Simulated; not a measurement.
# Ni4Dy4Sn4, a composed functional: a self-consistent calculation at fixed positions

Program: an electronic-structure code (development build), plane waves with its own PAW datasets. The cell is strained, with displaced atoms. It was generated, and needn't be a real material.

## Input

Lengths are in Å, energies in eV and positions fractional. Keys for the starting density, mixing and convergence are left out.

```yaml
crystal:
  lattice:
    - [7.042057, -0.0436, -0.077153]
    - [-0.027283, 4.462491, -0.025563]
    - [-0.082993, -0.043944, 7.747763]
  atoms:
    - { symbol: Ni, position: [0.200906, 0.237314, 0.09096] }
    - { symbol: Ni, position: [0.299612, 0.743676, 0.598754] }
    - { symbol: Ni, position: [0.693585, 0.246222, 0.416135] }
    - { symbol: Ni, position: [0.795238, 0.74306, 0.915023] }
    - { symbol: Dy, position: [0.002023, 0.24977, 0.696495] }
    - { symbol: Dy, position: [0.499004, 0.756356, 0.199339] }
    - { symbol: Dy, position: [0.50166, 0.25928, 0.805132] }
    - { symbol: Dy, position: [0.995111, 0.74983, 0.294959] }
    - { symbol: Sn, position: [0.305359, 0.246085, 0.409868] }
    - { symbol: Sn, position: [0.201481, 0.742223, 0.910951] }
    - { symbol: Sn, position: [0.802722, 0.256109, 0.09016] }
    - { symbol: Sn, position: [0.705539, 0.74669, 0.58393] }
kpoints:
  mp_grid: { grid: [3, 4, 3], shift: [0.0, 0.0, 0.5] }
magnetization:
  spin_polarized: false
scf:
  occupations: { method: fermi_dirac }
  lower_state_search: "off"
hamiltonian:
  pseudopotentials: { kind: paw }
  xc: { exchange: { rpw86: 0.41, b88: 0.59 }, correlation: pbe }
basis:
  ecutwfc: 420
```

## Result

- Free energy: -90242.2324 eV per cell, -7520.1860 eV per atom (its zero depends on the PAW datasets)
- Energy extrapolated to zero smearing: -90240.6724 eV per cell
- Valence electrons: 208
- k-points at the start of the run: 19
- Spin: not polarised

Electrons near each atom are the smooth valence density's integral over a sphere (radii in Å: Ni 1.38, Dy 1.40, Sn 1.40). The spheres may overlap, only waves up to 11 Å⁻¹ are summed, and the values aren't ionic charges.

| Atom | Electrons |
|---|---|
| Ni 1 | 17.63 |
| Ni 2 | 17.61 |
| Ni 3 | 17.65 |
| Ni 4 | 17.62 |
| Dy 5 | 17.96 |
| Dy 6 | 17.96 |
| Dy 7 | 17.95 |
| Dy 8 | 17.97 |
| Sn 9 | 12.49 |
| Sn 10 | 12.51 |
| Sn 11 | 12.50 |
| Sn 12 | 12.50 |

Long-wave Fourier components of the smooth valence density, as its integral over the cell times exp(-iG·r), in electrons:

| h k l | d, Å | Re | Im |
|---|---|---|---|
| 0 0 1 | 7.746 | 1.01 | -0.17 |
| 1 0 0 | 7.040 | -1.09 | 0.45 |
| 1 0 -1 | 5.267 | 6.97 | -0.59 |
| 1 0 1 | 5.154 | 9.10 | -0.97 |
| 0 1 0 | 4.462 | -0.86 | 0.04 |
| 0 1 -1 | 3.886 | -3.22 | 4.48 |
| 0 0 2 | 3.873 | -3.85 | -2.03 |
| 0 1 1 | 3.847 | 2.68 | -1.84 |
| 1 -1 0 | 3.790 | 0.94 | -1.85 |
| 1 1 0 | 3.748 | -0.51 | -0.56 |
| 2 0 0 | 3.520 | -21.2 | 0.25 |
| 1 0 -2 | 3.425 | 18.1 | 6.82 |
| 1 -1 -1 | 3.407 | 18.5 | -0.50 |
| 1 1 -1 | 3.402 | -16.7 | -5.53 |

This state isn't known to be the ground state.
